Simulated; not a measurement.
# RbH2, r2SCAN: a self-consistent calculation at fixed positions

Program: an electronic-structure code (development build), plane waves with its own PAW datasets. The cell is a known structure type with other elements put in, at an estimated volume. It was generated, and needn't be a real material.

## Input

Lengths are in Å, energies in eV and positions fractional. Keys for the starting density, mixing and convergence are left out.

```yaml
crystal:
  lattice:
    - [0.0, 2.923634, 2.923634]
    - [2.923634, 0.0, 2.923634]
    - [2.923634, 2.923634, 0.0]
  atoms:
    - { symbol: Rb, position: [0.0, 0.0, 0.0] }
    - { symbol: H, position: [0.25, 0.25, 0.25] }
    - { symbol: H, position: [0.75, 0.75, 0.75] }
kpoints:
  mp_grid: { grid: [5, 5, 5], shift: [0.0, 0.0, 0.0] }
magnetization:
  spin_polarized: false
scf:
  occupations: { method: fermi_dirac }
  lower_state_search: "off"
hamiltonian:
  pseudopotentials: { kind: paw }
  xc: r2scan
basis:
  ecutwfc: 500
```

## Result

- Free energy: -3307.3398 eV per cell, -1102.4466 eV per atom (its zero depends on the PAW datasets)
- Energy extrapolated to zero smearing: -3307.2954 eV per cell
- Valence electrons: 11
- k-points at the start of the run: 10
- Spin: not polarised

Electrons near each atom are the smooth valence density's integral over a sphere (radii in Å: Rb 1.40, H 0.66). The spheres may overlap, only waves up to 11 Å⁻¹ are summed, and the values aren't ionic charges.

| Atom | Electrons |
|---|---|
| Rb 1 | 7.54 |
| H 2 | 0.57 |
| H 3 | 0.57 |

Long-wave Fourier components of the smooth valence density, as its integral over the cell times exp(-iG·r), in electrons:

| h k l | d, Å | Re | Im |
|---|---|---|---|
| 0 0 1 | 3.376 | 4.83 | 0.00 |
| 0 1 0 | 3.376 | 4.83 | 0.00 |
| 1 0 0 | 3.376 | 4.83 | 0.00 |
| 1 1 1 | 3.376 | 4.83 | 0.00 |
| 0 1 1 | 2.924 | 2.58 | 0.00 |
| 1 0 1 | 2.924 | 2.58 | 0.00 |
| 1 1 0 | 2.924 | 2.58 | 0.00 |
| 0 1 -1 | 2.067 | 2.93 | 0.00 |
| 1 0 -1 | 2.067 | 2.93 | 0.00 |
| 1 1 2 | 2.067 | 2.93 | 0.00 |
| 1 2 1 | 2.067 | 2.93 | 0.00 |
| 1 -1 0 | 2.067 | 2.93 | 0.00 |
| 2 1 1 | 2.067 | 2.93 | 0.00 |
| 0 1 2 | 1.763 | 1.15 | 0.00 |

This state isn't known to be the ground state.
